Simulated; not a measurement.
# Ho2Au2Ge2, PBE: a self-consistent calculation at fixed positions

Program: an electronic-structure code (development build), plane waves with its own PAW datasets. The cell is strained, with displaced atoms. It was generated, and needn't be a real material.

## Input

Lengths are in Å, energies in eV and positions fractional. Keys for the starting density, mixing and convergence are left out.

```yaml
crystal:
  lattice:
    - [4.464429, 0.124762, 0.019884]
    - [-2.124167, 3.854164, 0.054735]
    - [0.032677, 0.122733, 7.516189]
  atoms:
    - { symbol: Ho, position: [0.999788, 0.998645, 0.962751] }
    - { symbol: Ho, position: [0.013497, 0.005581, 0.45759] }
    - { symbol: Au, position: [0.324861, 0.663551, 0.251636] }
    - { symbol: Au, position: [0.6597, 0.3371, 0.754036] }
    - { symbol: Ge, position: [0.331832, 0.668847, 0.674249] }
    - { symbol: Ge, position: [0.669248, 0.320283, 0.171667] }
kpoints:
  mp_grid: { grid: [5, 5, 3], shift: [0.0, 0.5, 0.0] }
magnetization:
  spin_polarized: false
scf:
  occupations: { method: fermi_dirac }
  lower_state_search: "off"
hamiltonian:
  pseudopotentials: { kind: paw }
  xc: pbe
basis:
  ecutwfc: 420
```

## Result

- Free energy: -57527.1561 eV per cell, -9587.8594 eV per atom (its zero depends on the PAW datasets)
- Energy extrapolated to zero smearing: -57526.4500 eV per cell
- Valence electrons: 108
- k-points at the start of the run: 38
- Spin: not polarised

Electrons near each atom are the smooth valence density's integral over a sphere (radii in Å: Ho 1.40, Au 1.40, Ge 1.40). The spheres may overlap, only waves up to 11 Å⁻¹ are summed, and the values aren't ionic charges.

| Atom | Electrons |
|---|---|
| Ho 1 | 18.93 |
| Ho 2 | 18.94 |
| Au 3 | 17.96 |
| Au 4 | 17.95 |
| Ge 5 | 12.95 |
| Ge 6 | 12.96 |

Long-wave Fourier components of the smooth valence density, as its integral over the cell times exp(-iG·r), in electrons:

| h k l | d, Å | Re | Im |
|---|---|---|---|
| 0 0 1 | 7.513 | 0.61 | -0.51 |
| 1 0 0 | 3.969 | 6.74 | -1.98 |
| 0 1 0 | 3.910 | 6.76 | -0.73 |
| 1 -1 0 | 3.785 | 5.56 | -1.13 |
| 0 0 2 | 3.756 | -12.7 | -2.00 |
| 1 0 1 | 3.544 | -7.14 | 8.61 |
| 0 1 1 | 3.516 | 6.20 | -9.63 |
| 1 0 -1 | 3.477 | 7.01 | 11.8 |
| 0 1 -1 | 3.424 | -5.50 | -7.31 |
| 1 -1 -1 | 3.393 | -7.48 | -9.05 |
| 1 -1 1 | 3.367 | 6.79 | -6.59 |
| 1 0 2 | 2.760 | 38.6 | 19.1 |
| 0 1 2 | 2.754 | 38.4 | 18.4 |
| 1 0 -2 | 2.697 | 36.9 | -19.1 |

This state isn't known to be the ground state.
